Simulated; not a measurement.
# Pd3Bi3Ge3, a composed functional: a self-consistent calculation at fixed positions

Program: an electronic-structure code (development build), plane waves with its own PAW datasets. The cell is a known structure type with other elements put in, then strained and with its atoms displaced. It was generated, and needn't be a real material.

## Input

Lengths are in Å, energies in eV and positions fractional. Keys for the starting density, mixing and convergence are left out.

```yaml
crystal:
  lattice:
    - [7.614326, -0.190669, -0.005834]
    - [-3.972287, 6.120221, -0.039397]
    - [-0.003269, -0.027378, 4.048224]
  atoms:
    - { symbol: Pd, position: [0.235971, 0.992822, 0.455838] }
    - { symbol: Pd, position: [0.735192, 0.735302, 0.58879] }
    - { symbol: Pd, position: [0.995671, 0.232427, 0.538543] }
    - { symbol: Bi, position: [0.665963, 0.040512, 0.986462] }
    - { symbol: Bi, position: [0.419659, 0.407146, 0.909731] }
    - { symbol: Bi, position: [0.975685, 0.556068, 0.055542] }
    - { symbol: Ge, position: [0.335838, 0.638253, 0.506529] }
    - { symbol: Ge, position: [0.63615, 0.320448, 0.465784] }
    - { symbol: Ge, position: [0.997132, 0.992907, 0.995367] }
kpoints:
  mp_grid: { grid: [2, 2, 3], shift: [0, 0, 0] }
magnetization:
  spin_polarized: false
scf:
  occupations: { method: fermi_dirac }
hamiltonian:
  pseudopotentials: { kind: paw }
  xc:
    exchange: pbe
    correlation: pbe
    exx: [{ coeff: 0.154, omega: 0.508 }, { coeff: 0.056 }]
basis:
  ecutwfc: 420
```

## Result

The hybrid ran on the mesh above. Its free energy and density were then corrected to a 3×3×5 mesh, by adding the change that a PBE run showed between the two meshes.

- Free energy: -71002.6977 eV per cell, -7889.1886 eV per atom (its zero depends on the PAW datasets)
- Valence electrons: 141
- k-points at the start of the run: 8
- Spin: not polarised

Electrons near each atom are the smooth valence density's integral over a sphere (radii in Å: Pd 1.40, Bi 1.40, Ge 1.40). The spheres may overlap, only waves up to 11 Å⁻¹ are summed, and the values aren't ionic charges.

| Atom | Electrons |
|---|---|
| Pd 1 | 17.25 |
| Pd 2 | 17.43 |
| Pd 3 | 17.39 |
| Bi 4 | 12.88 |
| Bi 5 | 12.95 |
| Bi 6 | 12.81 |
| Ge 7 | 12.82 |
| Ge 8 | 12.97 |
| Ge 9 | 13.03 |

Long-wave Fourier components of the smooth valence density, as its integral over the cell times exp(-iG·r), in electrons:

| h k l | d, Å | Re | Im |
|---|---|---|---|
| 1 -1 0 | 6.588 | 14.4 | 1.89 |
| 1 0 0 | 6.283 | 9.00 | 6.03 |
| 0 1 0 | 6.018 | 5.36 | -6.14 |
| 0 0 1 | 4.048 | -21.6 | 8.22 |
| 2 -1 0 | 3.803 | -1.31 | 6.84 |
| 1 -2 0 | 3.628 | 7.47 | -10.6 |
| 1 1 0 | 3.474 | 14.3 | -4.39 |
| 1 -1 1 | 3.458 | -11.6 | 15.8 |
| 1 -1 -1 | 3.440 | 9.84 | -14.2 |
| 1 0 -1 | 3.417 | 13.1 | 11.8 |
| 1 0 1 | 3.389 | 0.71 | 3.93 |
| 0 1 -1 | 3.381 | 5.09 | 2.45 |
| 0 1 1 | 3.337 | 1.08 | -3.96 |
| 2 -2 0 | 3.294 | -4.03 | -0.96 |

This state isn't known to be the ground state.
